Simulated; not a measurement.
# Au2Br2S2, PBE: a self-consistent calculation at fixed positions

Program: an electronic-structure code (development build), plane waves with its own PAW datasets. The cell is a known structure type with other elements put in, at an estimated volume. It was generated, and needn't be a real material.

## Input

Lengths are in Å, energies in eV and positions fractional. Keys for the starting density, mixing and convergence are left out.

```yaml
crystal:
  lattice:
    - [6.04787, 0.0, 0.0]
    - [0.0, 4.145169, 0.0]
    - [-0.196483, 0.0, 8.462795]
  atoms:
    - { symbol: Au, position: [0.049, 0.25, 0.202] }
    - { symbol: Au, position: [0.951, 0.75, 0.798] }
    - { symbol: Br, position: [0.737, 0.25, 0.027] }
    - { symbol: Br, position: [0.263, 0.75, 0.973] }
    - { symbol: S, position: [0.351, 0.25, 0.364] }
    - { symbol: S, position: [0.649, 0.75, 0.636] }
kpoints:
  mp_grid: { grid: [3, 4, 2], shift: [0.5, 0.5, 0.0] }
magnetization:
  spin_polarized: false
scf:
  occupations: { method: cold, width: 0.0253 }
  lower_state_search: "off"
hamiltonian:
  pseudopotentials: { kind: paw }
  xc: pbe
basis:
  ecutwfc: 420
```

## Result

- Free energy: -33665.5896 eV per cell, -5610.9316 eV per atom (its zero depends on the PAW datasets)
- Energy extrapolated to zero smearing: -33665.5890 eV per cell
- Valence electrons: 64
- k-points at the start of the run: 8
- Spin: not polarised

Electrons near each atom are the smooth valence density's integral over a sphere (radii in Å: Au 1.40, Br 1.40, S 1.32). The spheres may overlap, only waves up to 11 Å⁻¹ are summed, and the values aren't ionic charges.

| Atom | Electrons |
|---|---|
| Au 1 | 17.85 |
| Au 2 | 17.85 |
| Br 3 | 6.06 |
| Br 4 | 6.06 |
| S 5 | 5.02 |
| S 6 | 5.02 |

Long-wave Fourier components of the smooth valence density, as its integral over the cell times exp(-iG·r), in electrons:

| h k l | d, Å | Re | Im |
|---|---|---|---|
| 0 0 1 | 8.463 | 15.7 | 0.00 |
| 1 0 0 | 6.046 | 25.0 | 0.00 |
| 1 0 -1 | 4.975 | 24.1 | 0.00 |
| 1 0 1 | 4.867 | -1.24 | 0.00 |
| 0 0 2 | 4.231 | -16.8 | 0.00 |
| 0 1 1 | 3.723 | -32.5 | 0.00 |
| 0 1 -1 | 3.723 | 32.5 | 0.00 |
| 1 0 -2 | 3.505 | -23.5 | 0.00 |
| 1 0 2 | 3.430 | -17.6 | 0.00 |
| 1 1 0 | 3.419 | -5.91 | 0.00 |
| 1 -1 0 | 3.419 | 5.91 | 0.00 |
| 1 1 -1 | 3.184 | 26.5 | 0.00 |
| 1 -1 -1 | 3.184 | -26.5 | 0.00 |
| 1 1 1 | 3.156 | -13.0 | 0.00 |

This state isn't known to be the ground state.
